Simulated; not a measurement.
# NiCo2Se4, a composed functional: a self-consistent calculation at fixed positions

Program: an electronic-structure code (development build), plane waves with its own PAW datasets. The cell is a known structure type with other elements put in, at an estimated volume. It was generated, and needn't be a real material.

## Input

Lengths are in Å, energies in eV and positions fractional. Keys for the starting density, mixing and convergence are left out.

```yaml
crystal:
  lattice:
    - [0.0, 3.666231, 0.0]
    - [6.311591, 0.0, 0.0]
    - [-2.942881, 1.833115, -5.443294]
  atoms:
    - { symbol: Ni, position: [0.0, 0.0, 0.0] }
    - { symbol: Co, position: [0.266, 0.712, 0.468] }
    - { symbol: Co, position: [0.734, 0.288, 0.532] }
    - { symbol: Se, position: [0.366, 0.981, 0.268] }
    - { symbol: Se, position: [0.634, 0.019, 0.732] }
    - { symbol: Se, position: [0.882, 0.455, 0.236] }
    - { symbol: Se, position: [0.118, 0.545, 0.764] }
kpoints:
  mp_grid: { grid: [5, 3, 4], shift: [0.5, 0.0, 0.0] }
magnetization:
  spin_polarized: false
scf:
  occupations: { method: fermi_dirac }
  lower_state_search: "off"
hamiltonian:
  pseudopotentials: { kind: paw }
  xc: { exchange: { rpbe: 0.77, rpw86: 0.23 }, correlation: pbe }
basis:
  ecutwfc: 420
```

## Result

- Free energy: -38048.9577 eV per cell, -5435.5654 eV per atom (its zero depends on the PAW datasets)
- Energy extrapolated to zero smearing: -38048.8670 eV per cell
- Valence electrons: 116
- k-points at the start of the run: 31
- Spin: not polarised

Electrons near each atom are the smooth valence density's integral over a sphere (radii in Å: Ni 1.38, Co 1.39, Se 1.40). The spheres may overlap, only waves up to 11 Å⁻¹ are summed, and the values aren't ionic charges.

| Atom | Electrons |
|---|---|
| Ni 1 | 17.59 |
| Co 2 | 16.61 |
| Co 3 | 16.61 |
| Se 4 | 15.01 |
| Se 5 | 15.01 |
| Se 6 | 15.00 |
| Se 7 | 15.00 |

Long-wave Fourier components of the smooth valence density, as its integral over the cell times exp(-iG·r), in electrons:

| h k l | d, Å | Re | Im |
|---|---|---|---|
| 0 1 0 | 5.552 | 9.98 | 0.00 |
| 0 0 1 | 5.443 | -14.4 | 0.00 |
| 0 1 -1 | 5.367 | 16.4 | 0.00 |
| 1 0 1 | 3.474 | 13.4 | 0.00 |
| 1 0 0 | 3.474 | 13.4 | 0.00 |
| 0 1 1 | 3.200 | 17.1 | 0.00 |
| 1 1 0 | 3.170 | 15.0 | 0.00 |
| 1 -1 1 | 3.170 | 15.0 | 0.00 |
| 0 2 -1 | 3.153 | 20.7 | 0.00 |
| 0 1 -2 | 3.094 | 19.1 | 0.00 |
| 0 2 0 | 2.776 | 29.0 | 0.00 |
| 1 1 1 | 2.763 | -43.4 | 0.00 |
| 1 -1 0 | 2.763 | -43.4 | 0.00 |
| 0 0 2 | 2.722 | -4.83 | 0.00 |

This state isn't known to be the ground state.
